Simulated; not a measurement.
# La6Sb2O6, r2SCAN: a self-consistent calculation at fixed positions

Program: an electronic-structure code (development build), plane waves with its own PAW datasets. The cell is strained, with displaced atoms. It was generated, and needn't be a real material.

## Input

Lengths are in Å, energies in eV and positions fractional. Keys for the starting density, mixing and convergence are left out.

```yaml
crystal:
  lattice:
    - [0.017769, 4.095742, -0.005144]
    - [6.998723, -2.017883, 0.016017]
    - [-1.05295, 2.057003, -10.950954]
  atoms:
    - { symbol: La, position: [0.661846, 0.810971, 0.571319] }
    - { symbol: La, position: [0.411262, 0.217497, 0.442322] }
    - { symbol: La, position: [0.628331, 0.362759, 0.094421] }
    - { symbol: La, position: [0.404477, 0.655104, 0.905539] }
    - { symbol: La, position: [0.118331, 0.102641, 0.795904] }
    - { symbol: La, position: [0.867924, 0.899574, 0.207016] }
    - { symbol: Sb, position: [0.153187, 0.566614, 0.327268] }
    - { symbol: Sb, position: [0.884344, 0.43875, 0.681647] }
    - { symbol: O, position: [0.17822, 0.968719, 0.593015] }
    - { symbol: O, position: [0.789702, 0.015266, 0.404145] }
    - { symbol: O, position: [0.444825, 0.07627, 0.203868] }
    - { symbol: O, position: [0.542776, 0.93789, 0.796678] }
    - { symbol: O, position: [0.153141, 0.266628, 0.992363] }
    - { symbol: O, position: [0.866763, 0.697176, 0.013722] }
kpoints:
  mp_grid: { grid: [5, 3, 2], shift: [0.0, 0.0, 0.5] }
magnetization:
  spin_polarized: false
scf:
  occupations: { method: cold, width: 0.1778 }
  lower_state_search: "off"
hamiltonian:
  pseudopotentials: { kind: paw }
  xc: r2scan
basis:
  ecutwfc: 500
```

## Result

- Free energy: -54024.4519 eV per cell, -3858.8894 eV per atom (its zero depends on the PAW datasets)
- Energy extrapolated to zero smearing: -54024.4541 eV per cell
- Valence electrons: 132
- k-points at the start of the run: 15
- Spin: not polarised

Electrons near each atom are the smooth valence density's integral over a sphere (radii in Å: La 1.40, Sb 1.40, O 0.95). The spheres may overlap, only waves up to 11 Å⁻¹ are summed, and the values aren't ionic charges.

| Atom | Electrons |
|---|---|
| La 1 | 8.27 |
| La 2 | 8.12 |
| La 3 | 8.20 |
| La 4 | 8.21 |
| La 5 | 8.30 |
| La 6 | 8.28 |
| Sb 7 | 13.22 |
| Sb 8 | 13.23 |
| O 9 | 5.77 |
| O 10 | 5.73 |
| O 11 | 5.68 |
| O 12 | 5.72 |
| O 13 | 5.68 |
| O 14 | 5.71 |

Long-wave Fourier components of the smooth valence density, as its integral over the cell times exp(-iG·r), in electrons:

| h k l | d, Å | Re | Im |
|---|---|---|---|
| 0 0 1 | 10.946 | -3.68 | 0.73 |
| 0 1 0 | 6.973 | 2.99 | 0.26 |
| 0 1 -1 | 6.163 | -7.63 | -1.21 |
| 0 1 1 | 5.635 | -6.52 | 0.29 |
| 0 0 2 | 5.473 | -6.52 | -0.12 |
| 0 1 -2 | 4.527 | 0.56 | 0.09 |
| 0 1 2 | 4.113 | -5.78 | -0.76 |
| 1 0 0 | 3.894 | 6.02 | 0.97 |
| 1 -1 1 | 3.879 | 6.92 | -1.77 |
| 1 0 1 | 3.860 | -6.03 | 2.01 |
| 1 -1 0 | 3.839 | -2.49 | 0.12 |
| 0 0 3 | 3.649 | 10.7 | -1.49 |
| 1 0 -1 | 3.504 | -0.34 | -2.66 |
| 1 -1 2 | 3.498 | -4.32 | -4.18 |

This state isn't known to be the ground state.
